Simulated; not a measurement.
# S6Cs2Be2, CAM-B3LYP: a self-consistent calculation at fixed positions

Program: an electronic-structure code (development build), plane waves with its own PAW datasets. The cell is a known structure type with other elements put in, at an estimated volume. It was generated, and needn't be a real material.

## Input

Lengths are in Å, energies in eV and positions fractional. Keys for the starting density, mixing and convergence are left out.

```yaml
crystal:
  lattice:
    - [6.040391, 0.0, 0.0]
    - [0.0, 7.034699, 0.0]
    - [-2.868395, 0.0, 8.843771]
  atoms:
    - { symbol: S, position: [0.907, 0.25, 0.6392] }
    - { symbol: S, position: [0.093, 0.75, 0.3608] }
    - { symbol: Cs, position: [0.1822, 0.75, 0.769] }
    - { symbol: Cs, position: [0.8178, 0.25, 0.231] }
    - { symbol: S, position: [0.6969, 0.4513, 0.8276] }
    - { symbol: S, position: [0.3031, 0.9513, 0.1724] }
    - { symbol: S, position: [0.3031, 0.5487, 0.1724] }
    - { symbol: S, position: [0.6969, 0.0487, 0.8276] }
    - { symbol: Be, position: [0.761, 0.25, 0.7614] }
    - { symbol: Be, position: [0.239, 0.75, 0.2386] }
kpoints:
  mp_grid: { grid: [2, 2, 1], shift: [0, 0, 0] }
magnetization:
  spin_polarized: false
scf:
  occupations: { method: fermi_dirac }
hamiltonian:
  pseudopotentials: { kind: paw }
  xc: cam_b3lyp
basis:
  ecutwfc: 420
```

## Result

The hybrid ran on the mesh above. Its free energy and density were then corrected to a 3×3×2 mesh, by adding the change that a BLYP run showed between the two meshes.

- Free energy: -17010.3996 eV per cell, -1701.0400 eV per atom (its zero depends on the PAW datasets)
- Valence electrons: 58
- k-points at the start of the run: 4
- Spin: not polarised

Electrons near each atom are the smooth valence density's integral over a sphere (radii in Å: S 1.32, Cs 1.40, Be 1.31). The spheres may overlap, only waves up to 11 Å⁻¹ are summed, and the values aren't ionic charges.

| Atom | Electrons |
|---|---|
| S 1 | 5.30 |
| S 2 | 5.30 |
| Cs 3 | 6.66 |
| Cs 4 | 6.66 |
| S 5 | 5.32 |
| S 6 | 5.32 |
| S 7 | 5.32 |
| S 8 | 5.32 |
| Be 9 | 4.71 |
| Be 10 | 4.71 |

Long-wave Fourier components of the smooth valence density, as its integral over the cell times exp(-iG·r), in electrons:

| h k l | d, Å | Re | Im |
|---|---|---|---|
| 0 0 1 | 8.844 | 5.43 | 0.00 |
| 1 0 0 | 5.746 | 6.98 | 0.00 |
| 1 0 -1 | 5.686 | 4.29 | 0.00 |
| 0 1 1 | 5.505 | 3.03 | 0.00 |
| 0 1 -1 | 5.505 | -3.03 | 0.00 |
| 1 1 0 | 4.450 | 21.2 | 0.00 |
| 1 -1 0 | 4.450 | -21.2 | 0.00 |
| 1 1 -1 | 4.422 | 0.76 | 0.00 |
| 1 -1 -1 | 4.422 | -0.76 | 0.00 |
| 0 0 2 | 4.422 | -23.1 | 0.00 |
| 1 0 1 | 4.255 | -15.7 | 0.00 |
| 1 0 -2 | 4.183 | 4.22 | 0.00 |
| 0 1 2 | 3.744 | -5.12 | 0.00 |
| 0 1 -2 | 3.744 | 5.12 | 0.00 |

This state isn't known to be the ground state.
